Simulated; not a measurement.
# As6Ir10, PBE: a self-consistent calculation at fixed positions

Program: an electronic-structure code (development build), plane waves with its own PAW datasets. The cell is a known structure type with other elements put in, then strained and with its atoms displaced. It was generated, and needn't be a real material.

## Input

Lengths are in Å, energies in eV and positions fractional. Keys for the starting density, mixing and convergence are left out.

```yaml
crystal:
  lattice:
    - [5.512964, 0.002978, 0.000621]
    - [0.00579, 10.724334, -0.001641]
    - [0.000473, -0.000643, 4.198183]
  atoms:
    - { symbol: As, position: [0.998182, 0.000516, 0.993134] }
    - { symbol: As, position: [0.483186, 0.49393, 0.013515] }
    - { symbol: Ir, position: [0.013261, 0.499072, 0.024206] }
    - { symbol: Ir, position: [0.49339, 0.012027, 0.00949] }
    - { symbol: As, position: [0.368092, 0.128995, 0.483197] }
    - { symbol: As, position: [0.643403, 0.869417, 0.505831] }
    - { symbol: As, position: [0.838047, 0.371315, 0.5192] }
    - { symbol: As, position: [0.146713, 0.626226, 0.474977] }
    - { symbol: Ir, position: [0.102396, 0.226534, 0.981707] }
    - { symbol: Ir, position: [0.909264, 0.774068, 0.976753] }
    - { symbol: Ir, position: [0.612264, 0.270475, 0.007907] }
    - { symbol: Ir, position: [0.403301, 0.729745, 0.00779] }
    - { symbol: Ir, position: [0.303154, 0.385641, 0.492986] }
    - { symbol: Ir, position: [0.67519, 0.604928, 0.470933] }
    - { symbol: Ir, position: [0.787251, 0.106896, 0.508714] }
    - { symbol: Ir, position: [0.173267, 0.879843, 0.489923] }
kpoints:
  mp_grid: { grid: [3, 2, 4], shift: [0.5, 0.5, 0.0] }
magnetization:
  spin_polarized: false
scf:
  occupations: { method: fermi_dirac }
  lower_state_search: "off"
hamiltonian:
  pseudopotentials: { kind: paw }
  xc: pbe
basis:
  ecutwfc: 420
```

## Result

- Free energy: -148485.5852 eV per cell, -9280.3491 eV per atom (its zero depends on the PAW datasets)
- Energy extrapolated to zero smearing: -148485.3918 eV per cell
- Valence electrons: 260
- k-points at the start of the run: 12
- Spin: not polarised

Electrons near each atom are the smooth valence density's integral over a sphere (radii in Å: As 1.40, Ir 1.40). The spheres may overlap, only waves up to 11 Å⁻¹ are summed, and the values aren't ionic charges.

| Atom | Electrons |
|---|---|
| As 1 | 14.44 |
| As 2 | 14.51 |
| Ir 3 | 16.03 |
| Ir 4 | 16.04 |
| As 5 | 14.45 |
| As 6 | 14.16 |
| As 7 | 14.22 |
| As 8 | 14.27 |
| Ir 9 | 15.92 |
| Ir 10 | 15.95 |
| Ir 11 | 16.00 |
| Ir 12 | 15.92 |
| Ir 13 | 16.01 |
| Ir 14 | 15.96 |
| Ir 15 | 16.10 |
| Ir 16 | 15.96 |

Long-wave Fourier components of the smooth valence density, as its integral over the cell times exp(-iG·r), in electrons:

| h k l | d, Å | Re | Im |
|---|---|---|---|
| 0 1 0 | 10.724 | -0.17 | -1.69 |
| 1 0 0 | 5.513 | -2.50 | -0.98 |
| 0 2 0 | 5.362 | 6.57 | -0.31 |
| 1 1 0 | 4.905 | 0.81 | 7.22 |
| 1 -1 0 | 4.901 | -4.36 | -0.29 |
| 0 0 1 | 4.198 | 1.90 | -5.41 |
| 0 1 -1 | 3.910 | -1.57 | -6.69 |
| 0 1 1 | 3.909 | 3.58 | 3.59 |
| 1 2 0 | 3.846 | -0.77 | 5.31 |
| 1 -2 0 | 3.842 | -0.65 | -5.51 |
| 0 3 0 | 3.575 | -3.64 | -4.58 |
| 1 0 1 | 3.340 | -0.55 | 1.07 |
| 1 0 -1 | 3.340 | 6.94 | -8.18 |
| 0 2 -1 | 3.306 | 0.45 | 3.47 |

This state isn't known to be the ground state.
